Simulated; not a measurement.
# Ga7N8, r2SCAN: a self-consistent calculation at fixed positions

Program: an electronic-structure code (development build), plane waves with its own PAW datasets. The cell is a crystal's, with a point defect. It was generated, and needn't be a real material.

## Input

Lengths are in Å, energies in eV and positions fractional. Keys for the starting density, mixing and convergence are left out.

```yaml
crystal:
  lattice:
    - [0.0, 4.54936011, 4.54936011]
    - [4.54936011, 0.0, 4.54936011]
    - [4.54936011, 4.54936011, 0.0]
  atoms:
    - { symbol: Ga, position: [0.0, 0.0, 0.5] }
    - { symbol: Ga, position: [0.0, 0.5, 0.0] }
    - { symbol: Ga, position: [0.0, 0.5, 0.5] }
    - { symbol: Ga, position: [0.5, 0.0, 0.0] }
    - { symbol: Ga, position: [0.5, 0.0, 0.5] }
    - { symbol: Ga, position: [0.5, 0.5, 0.0] }
    - { symbol: Ga, position: [0.5, 0.5, 0.5] }
    - { symbol: "N", position: [0.126729975, 0.126729975, 0.126729975], spin: 0.75 }
    - { symbol: "N", position: [0.126729975, 0.126729975, 0.619810075], spin: 0.75 }
    - { symbol: "N", position: [0.126729975, 0.619810075, 0.126729975], spin: 0.75 }
    - { symbol: "N", position: [0.125, 0.625, 0.625] }
    - { symbol: "N", position: [0.619810075, 0.126729975, 0.126729975], spin: 0.75 }
    - { symbol: "N", position: [0.625, 0.125, 0.625] }
    - { symbol: "N", position: [0.625, 0.625, 0.125] }
    - { symbol: "N", position: [0.625, 0.625, 0.625] }
kpoints:
  mp_grid: { grid: [4, 4, 4], shift: [0.0, 0.0, 0.0] }
magnetization:
  spin_polarized: true
scf:
  occupations: { method: fermi_dirac }
hamiltonian:
  pseudopotentials: { kind: paw }
  xc: r2scan
basis:
  ecutwfc: 500
```

## Result

- Free energy: -29613.2924 eV per cell, -1974.2195 eV per atom (its zero depends on the PAW datasets)
- Energy extrapolated to zero smearing: -29613.2798 eV per cell
- Valence electrons: 131
- k-points at the start of the run: 8
- Spin: collinear
- Total spin moment of the cell: about 2.9 μB

Electrons near each atom are the smooth valence density's integral over a sphere (radii in Å: Ga 1.40, N 1.02). The spheres may overlap, only waves up to 11 Å⁻¹ are summed, and the values aren't ionic charges. The spin moments are the program's own, from other spheres that don't overlap.

| Atom | Electrons | Spin moment, μB |
|---|---|---|
| Ga 1 | 12.79 | 0.00 |
| Ga 2 | 12.79 | 0.00 |
| Ga 3 | 12.79 | 0.00 |
| Ga 4 | 12.79 | 0.00 |
| Ga 5 | 12.79 | 0.00 |
| Ga 6 | 12.79 | 0.00 |
| Ga 7 | 12.82 | 0.00 |
| N 8 | 4.75 | 0.60 |
| N 9 | 4.75 | 0.60 |
| N 10 | 4.75 | 0.60 |
| N 11 | 4.99 | 0.00 |
| N 12 | 4.75 | 0.60 |
| N 13 | 4.99 | 0.00 |
| N 14 | 4.99 | 0.00 |
| N 15 | 4.99 | 0.00 |

Long-wave Fourier components of the smooth valence density, as its integral over the cell times exp(-iG·r), in electrons:

| h k l | d, Å | Re | Im |
|---|---|---|---|
| 0 0 1 | 5.253 | -11.4 | -0.12 |
| 0 1 0 | 5.253 | -11.4 | -0.12 |
| 1 0 0 | 5.253 | -11.4 | -0.12 |
| 1 1 1 | 5.253 | -11.4 | 0.12 |
| 0 1 1 | 4.549 | -11.1 | 0.00 |
| 1 0 1 | 4.549 | -11.1 | 0.00 |
| 1 1 0 | 4.549 | -11.1 | 0.00 |
| 0 1 -1 | 3.217 | -9.38 | 0.00 |
| 1 0 -1 | 3.217 | -9.38 | 0.00 |
| 1 1 2 | 3.217 | -9.38 | 0.00 |
| 1 2 1 | 3.217 | -9.38 | 0.00 |
| 1 -1 0 | 3.217 | -9.38 | 0.00 |
| 2 1 1 | 3.217 | -9.38 | 0.00 |
| 0 1 2 | 2.743 | -8.55 | 0.16 |

This state isn't known to be the ground state.
